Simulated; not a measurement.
# Sn2Rb4Au7, PBE: a self-consistent calculation at fixed positions

Program: an electronic-structure code (development build), plane waves with its own PAW datasets. The cell matches entry 7209423 of the Crystallography Open Database, at 0.999 times its volume per atom.

## Input

Lengths are in Å, energies in eV and positions fractional. Keys for the starting density, mixing and convergence are left out.

```yaml
crystal:
  lattice:
    - [6.79925, 0.0, 0.0]
    - [-3.399625, 5.888324, 0.0]
    - [-3.399625, 1.962775, 9.694174]
  atoms:
    - { symbol: Sn, position: [0.4507, 0.5493, 0.3521] }
    - { symbol: Sn, position: [0.5493, 0.4507, 0.6479] }
    - { symbol: Rb, position: [0.8122, 0.1878, 0.4366] }
    - { symbol: Rb, position: [0.1878, 0.8122, 0.5634] }
    - { symbol: Au, position: [0.0, 0.0, 0.0] }
    - { symbol: Au, position: [0.7867, 0.2133, 0.7688] }
    - { symbol: Au, position: [0.7867, 0.8046, 0.7688] }
    - { symbol: Au, position: [0.1954, 0.2133, 0.7688] }
    - { symbol: Au, position: [0.2133, 0.7867, 0.2312] }
    - { symbol: Au, position: [0.8046, 0.7867, 0.2312] }
    - { symbol: Au, position: [0.2133, 0.1954, 0.2312] }
    - { symbol: Rb, position: [0.6848, 0.3152, 0.0544] }
    - { symbol: Rb, position: [0.3152, 0.6848, 0.9456] }
kpoints:
  mp_grid: { grid: [3, 3, 2], shift: [0.0, 0.0, 0.5] }
magnetization:
  spin_polarized: false
scf:
  occupations: { method: fermi_dirac }
  lower_state_search: "off"
hamiltonian:
  pseudopotentials: { kind: paw }
  xc: pbe
basis:
  ecutwfc: 420
```

## Result

- Free energy: -117167.6766 eV per cell, -9012.8982 eV per atom (its zero depends on the PAW datasets)
- Energy extrapolated to zero smearing: -117167.6229 eV per cell
- Valence electrons: 197
- k-points at the start of the run: 6
- Spin: not polarised

Electrons near each atom are the smooth valence density's integral over a sphere (radii in Å: Sn 1.40, Rb 1.40, Au 1.40). The spheres may overlap, only waves up to 11 Å⁻¹ are summed, and the values aren't ionic charges.

| Atom | Electrons |
|---|---|
| Sn 1 | 12.42 |
| Sn 2 | 12.42 |
| Rb 3 | 7.45 |
| Rb 4 | 7.45 |
| Au 5 | 17.88 |
| Au 6 | 17.89 |
| Au 7 | 17.89 |
| Au 8 | 17.89 |
| Au 9 | 17.89 |
| Au 10 | 17.89 |
| Au 11 | 17.89 |
| Rb 12 | 7.45 |
| Rb 13 | 7.45 |

Long-wave Fourier components of the smooth valence density, as its integral over the cell times exp(-iG·r), in electrons:

| h k l | d, Å | Re | Im |
|---|---|---|---|
| 0 0 1 | 9.694 | 15.5 | 0.00 |
| 0 1 0 | 5.771 | 20.0 | 0.00 |
| 1 -1 -1 | 5.771 | 20.0 | 0.00 |
| 1 0 0 | 5.771 | 20.0 | 0.00 |
| 0 1 1 | 5.458 | 51.9 | 0.00 |
| 1 0 -1 | 5.458 | 51.9 | 0.00 |
| 1 -1 0 | 5.458 | 52.0 | 0.00 |
| 0 0 2 | 4.847 | -63.4 | 0.00 |
| 0 1 -1 | 4.576 | -6.19 | 0.00 |
| 1 -1 -2 | 4.576 | -6.21 | 0.00 |
| 1 0 1 | 4.576 | -6.19 | 0.00 |
| 0 1 2 | 4.138 | -1.03 | 0.00 |
| 1 0 -2 | 4.138 | -1.03 | 0.00 |
| 1 -1 1 | 4.138 | -1.03 | 0.00 |

This state isn't known to be the ground state.
